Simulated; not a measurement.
# PrCa15S16, LDA +U: a self-consistent calculation at fixed positions

Program: an electronic-structure code (development build), plane waves with its own PAW datasets. The cell is a crystal's, with a point defect. It was generated, and needn't be a real material.

## Input

Lengths are in Å, energies in eV and positions fractional. Keys for the starting density, mixing and convergence are left out.

```yaml
crystal:
  lattice:
    - [-5.72816933, 5.72816933, 5.72816933]
    - [5.72816933, -5.72816933, 5.72816933]
    - [5.72816933, 5.72816933, -5.72816933]
  atoms:
    - { symbol: Pr, position: [0.0, 0.0, 0.0], spin: 2.0 }
    - { symbol: Ca, position: [0.0, 0.25, 0.75] }
    - { symbol: Ca, position: [0.0, 0.5, 0.5] }
    - { symbol: Ca, position: [0.0, 0.75, 0.25] }
    - { symbol: Ca, position: [0.25, 0.0, 0.75] }
    - { symbol: Ca, position: [0.25, 0.25, 0.5] }
    - { symbol: Ca, position: [0.25, 0.5, 0.25] }
    - { symbol: Ca, position: [0.25, 0.75, 0.0] }
    - { symbol: Ca, position: [0.5, 0.0, 0.5] }
    - { symbol: Ca, position: [0.5, 0.25, 0.25] }
    - { symbol: Ca, position: [0.5, 0.5, 0.0] }
    - { symbol: Ca, position: [0.5, 0.75, 0.75] }
    - { symbol: Ca, position: [0.75, 0.0, 0.25] }
    - { symbol: Ca, position: [0.75, 0.25, 0.0] }
    - { symbol: Ca, position: [0.75, 0.5, 0.75] }
    - { symbol: Ca, position: [0.75, 0.75, 0.5] }
    - { symbol: S, position: [0.5, 0.5, 0.5] }
    - { symbol: S, position: [0.5, 0.75, 0.25] }
    - { symbol: S, position: [0.5, 0.0, 0.0] }
    - { symbol: S, position: [0.5, 0.25, 0.75] }
    - { symbol: S, position: [0.75, 0.5, 0.25] }
    - { symbol: S, position: [0.739484743, 0.739484743, 0.0] }
    - { symbol: S, position: [0.739484743, 0.0, 0.739484743] }
    - { symbol: S, position: [0.75, 0.25, 0.5] }
    - { symbol: S, position: [0.0, 0.5, 0.0] }
    - { symbol: S, position: [0.0, 0.739484743, 0.739484743] }
    - { symbol: S, position: [0.0, 0.0, 0.5] }
    - { symbol: S, position: [0.0, 0.260515257, 0.260515257] }
    - { symbol: S, position: [0.25, 0.5, 0.75] }
    - { symbol: S, position: [0.25, 0.75, 0.5] }
    - { symbol: S, position: [0.260515257, 0.0, 0.260515257] }
    - { symbol: S, position: [0.260515257, 0.260515257, 0.0] }
kpoints:
  mp_grid: { grid: [3, 3, 3], shift: [0.5, 0.5, 0.5] }
magnetization:
  spin_polarized: true
scf:
  occupations: { method: fermi_dirac }
hamiltonian:
  pseudopotentials: { kind: paw }
  xc: lda
  hubbard:
    projectors: all-electron-ortho-atomic
    sites: [{ species: Pr, l: f, u_eff: 6.98 }]
basis:
  ecutwfc: 420
total_charge: 1
```

## Result

- Free energy: -47331.4920 eV per cell, -1479.1091 eV per atom (its zero depends on the PAW datasets)
- Energy extrapolated to zero smearing: -47331.4919 eV per cell
- Valence electrons: 258
- k-points at the start of the run: 14 (the crystal's symmetry wasn't imposed)
- Spin: collinear

Electrons near each atom are the smooth valence density's integral over a sphere (radii in Å: Pr 1.40, Ca 1.40, S 1.32). The spheres may overlap, only waves up to 11 Å⁻¹ are summed, and the values aren't ionic charges. The spin moments are the program's own, from other spheres that don't overlap.

| Atom | Electrons | Spin moment, μB |
|---|---|---|
| Pr 1 | 10.21 | 1.99 |
| Ca 2 | 8.45 | 0.00 |
| Ca 3 | 8.49 | 0.00 |
| Ca 4 | 8.45 | 0.00 |
| Ca 5 | 8.45 | 0.00 |
| Ca 6 | 8.45 | 0.00 |
| Ca 7 | 8.45 | 0.00 |
| Ca 8 | 8.45 | 0.00 |
| Ca 9 | 8.49 | 0.00 |
| Ca 10 | 8.45 | 0.00 |
| Ca 11 | 8.49 | 0.00 |
| Ca 12 | 8.45 | 0.00 |
| Ca 13 | 8.45 | 0.00 |
| Ca 14 | 8.45 | 0.00 |
| Ca 15 | 8.45 | 0.00 |
| Ca 16 | 8.45 | 0.00 |
| S 17 | 5.33 | 0.00 |
| S 18 | 5.33 | 0.00 |
| S 19 | 5.33 | 0.00 |
| S 20 | 5.33 | 0.00 |
| S 21 | 5.33 | 0.00 |
| S 22 | 5.34 | -0.01 |
| S 23 | 5.34 | -0.01 |
| S 24 | 5.33 | 0.00 |
| S 25 | 5.33 | 0.00 |
| S 26 | 5.34 | -0.01 |
| S 27 | 5.33 | 0.00 |
| S 28 | 5.34 | -0.01 |
| S 29 | 5.33 | 0.00 |
| S 30 | 5.33 | 0.00 |
| S 31 | 5.34 | -0.01 |
| S 32 | 5.34 | -0.01 |

Eigenvalues of the Hubbard occupation matrices (spin up; spin down):

- Pr 1 4f: 0.00 0.00 0.01 0.01 0.01 1.00 1.00; 0.00 0.00 0.00 0.00 0.01 0.01 0.01

Long-wave Fourier components of the smooth valence density, as its integral over the cell times exp(-iG·r), in electrons:

| h k l | d, Å | Re | Im |
|---|---|---|---|
| 0 0 1 | 8.101 | 0.69 | 0.00 |
| 0 1 0 | 8.101 | 0.70 | 0.00 |
| 0 1 -1 | 8.101 | 0.69 | 0.00 |
| 1 0 0 | 8.101 | 0.69 | 0.00 |
| 1 0 -1 | 8.101 | 0.70 | 0.00 |
| 1 -1 0 | 8.101 | 0.69 | 0.00 |
| 1 1 -1 | 5.728 | 1.68 | 0.00 |
| 1 -1 1 | 5.728 | 1.68 | 0.00 |
| 1 -1 -1 | 5.728 | 1.68 | 0.00 |
| 1 1 0 | 4.677 | 0.19 | 0.00 |
| 0 1 1 | 4.677 | 0.19 | 0.00 |
| 0 1 -2 | 4.677 | 0.19 | 0.00 |
| 0 2 -1 | 4.677 | 0.19 | 0.00 |
| 1 0 1 | 4.677 | 0.19 | 0.00 |

This state isn't known to be the ground state. An open f shell has many self-consistent states, and a run often ends in a higher one.
